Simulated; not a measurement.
# Cu8Si4Mg4S16, PBE +U: a self-consistent calculation at fixed positions

Program: an electronic-structure code (development build), plane waves with its own PAW datasets. The cell is a slab in vacuum. It was generated, and needn't be a real material.

## Input

Lengths are in Å, energies in eV and positions fractional. Keys for the starting density, mixing and convergence are left out.

```yaml
crystal:
  lattice:
    - [6.444416, 0.0, 0.0]
    - [-0.060335, -10.017834, 0.0]
    - [0.0, 0.0, 25.71797272]
  atoms:
    - { symbol: Cu, position: [0.189746, 0.543237, 0.43706546] }
    - { symbol: Cu, position: [0.187266, 0.981226, 0.62529561] }
    - { symbol: Cu, position: [0.836418, 0.297835, 0.33845945] }
    - { symbol: Cu, position: [0.847672, 0.731554, 0.52202243] }
    - { symbol: Cu, position: [0.179944, 0.838593, 0.34779313] }
    - { symbol: Cu, position: [0.186488, 0.247945, 0.53027307] }
    - { symbol: Cu, position: [0.841171, 0.004869, 0.43745428] }
    - { symbol: Cu, position: [0.876092, 0.474953, 0.62035801] }
    - { symbol: Si, position: [0.331831, 0.173583, 0.38450223] }
    - { symbol: Si, position: [0.377775, 0.595285, 0.58368591] }
    - { symbol: Si, position: [0.686359, 0.676262, 0.39043474] }
    - { symbol: Si, position: [0.723102, 0.095456, 0.57748835] }
    - { symbol: Mg, position: [0.707689, 0.362655, 0.48235548] }
    - { symbol: Mg, position: [0.696085, 0.814902, 0.66176389] }
    - { symbol: Mg, position: [0.349894, 0.894106, 0.48281695] }
    - { symbol: Mg, position: [0.443539, 0.315371, 0.66949183] }
    - { symbol: S, position: [0.186269, 0.375961, 0.36873016] }
    - { symbol: S, position: [0.175951, 0.780263, 0.55233821] }
    - { symbol: S, position: [0.845228, 0.597931, 0.45388693] }
    - { symbol: S, position: [0.872668, 0.012174, 0.63913569] }
    - { symbol: S, position: [0.214576, 0.099086, 0.44449069] }
    - { symbol: S, position: [0.172583, 0.545394, 0.64257385] }
    - { symbol: S, position: [0.850844, 0.861937, 0.37232304] }
    - { symbol: S, position: [0.873447, 0.278135, 0.56258878] }
    - { symbol: S, position: [0.318863, 0.020258, 0.33443807] }
    - { symbol: S, position: [0.319753, 0.466824, 0.51371327] }
    - { symbol: S, position: [0.686488, 0.539416, 0.33050817] }
    - { symbol: S, position: [0.727986, 0.949743, 0.50939388] }
    - { symbol: S, position: [0.670402, 0.208899, 0.41061567] }
    - { symbol: S, position: [0.672151, 0.648005, 0.5912208] }
    - { symbol: S, position: [0.402048, 0.719097, 0.41012931] }
    - { symbol: S, position: [0.414309, 0.142621, 0.59028171] }
kpoints:
  mp_grid: { grid: [3, 2, 1], shift: [0.0, 0.0, 0.0] }
magnetization:
  spin_polarized: false
scf:
  occupations: { method: fermi_dirac, width: 0.1191 }
  lower_state_search: "off"
hamiltonian:
  pseudopotentials: { kind: paw }
  xc: pbe
  hubbard: { projectors: atomic, sites: [{ species: Cu, l: d, u_eff: 5.2 }] }
efield:
  axis: 3
  dipole_correction: true
basis:
  ecutwfc: 420
```

## Result

- Free energy: -77678.7092 eV per cell, -2427.4597 eV per atom (its zero depends on the PAW datasets)
- Energy extrapolated to zero smearing: -77678.3571 eV per cell
- Valence electrons: 304
- k-points at the start of the run: 4
- Spin: not polarised

Electrons near each atom are the smooth valence density's integral over a sphere (radii in Å: Cu 1.40, Si 1.40, Mg 1.40, S 1.32). The spheres may overlap, only waves up to 11 Å⁻¹ are summed, and the values aren't ionic charges.

| Atom | Electrons |
|---|---|
| Cu 1 | 18.65 |
| Cu 2 | 18.57 |
| Cu 3 | 18.20 |
| Cu 4 | 18.86 |
| Cu 5 | 18.72 |
| Cu 6 | 18.60 |
| Cu 7 | 18.90 |
| Cu 8 | 18.65 |
| Si 9 | 4.38 |
| Si 10 | 4.03 |
| Si 11 | 4.49 |
| Si 12 | 4.18 |
| Mg 13 | 8.89 |
| Mg 14 | 8.86 |
| Mg 15 | 9.00 |
| Mg 16 | 8.64 |
| S 17 | 5.24 |
| S 18 | 5.36 |
| S 19 | 5.60 |
| S 20 | 5.71 |
| S 21 | 5.70 |
| S 22 | 5.55 |
| S 23 | 5.48 |
| S 24 | 5.58 |
| S 25 | 5.62 |
| S 26 | 5.42 |
| S 27 | 5.31 |
| S 28 | 5.60 |
| S 29 | 5.41 |
| S 30 | 5.66 |
| S 31 | 5.64 |
| S 32 | 5.52 |

Eigenvalues of the Hubbard occupation matrices (for one spin):

- Cu 1 3d: 0.98 0.99 0.99 0.99 0.99
- Cu 2 3d: 0.98 0.99 0.99 1.00 1.00
- Cu 3 3d: 0.98 0.99 1.00 1.00 1.00
- Cu 4 3d: 0.98 0.98 0.99 0.99 0.99
- Cu 5 3d: 0.97 0.98 0.99 0.99 0.99
- Cu 6 3d: 0.98 0.99 0.99 0.99 0.99
- Cu 7 3d: 0.98 0.98 0.99 0.99 0.99
- Cu 8 3d: 0.98 0.99 0.99 0.99 1.00

Long-wave Fourier components of the smooth valence density, as its integral over the cell times exp(-iG·r), in electrons:

| h k l | d, Å | Re | Im |
|---|---|---|---|
| 0 0 1 | 25.718 | -239 | -8.34 |
| 0 0 2 | 12.859 | 92.8 | 7.54 |
| 0 1 0 | 10.018 | 4.75 | 3.16 |
| 0 1 1 | 9.335 | -2.19 | -8.46 |
| 0 1 -1 | 9.335 | -4.02 | -0.56 |
| 0 0 3 | 8.573 | 28.3 | 0.22 |
| 0 1 2 | 7.903 | -4.73 | 12.0 |
| 0 1 -2 | 7.903 | 2.68 | 0.36 |
| 0 1 3 | 6.513 | 13.0 | -9.49 |
| 0 1 -3 | 6.513 | -2.62 | 0.58 |
| 1 0 0 | 6.444 | 45.9 | 0.11 |
| 0 0 4 | 6.429 | -56.7 | -3.19 |
| 1 0 1 | 6.251 | -39.3 | -6.50 |
| 1 0 -1 | 6.251 | -36.6 | 8.28 |

This state isn't known to be the ground state.
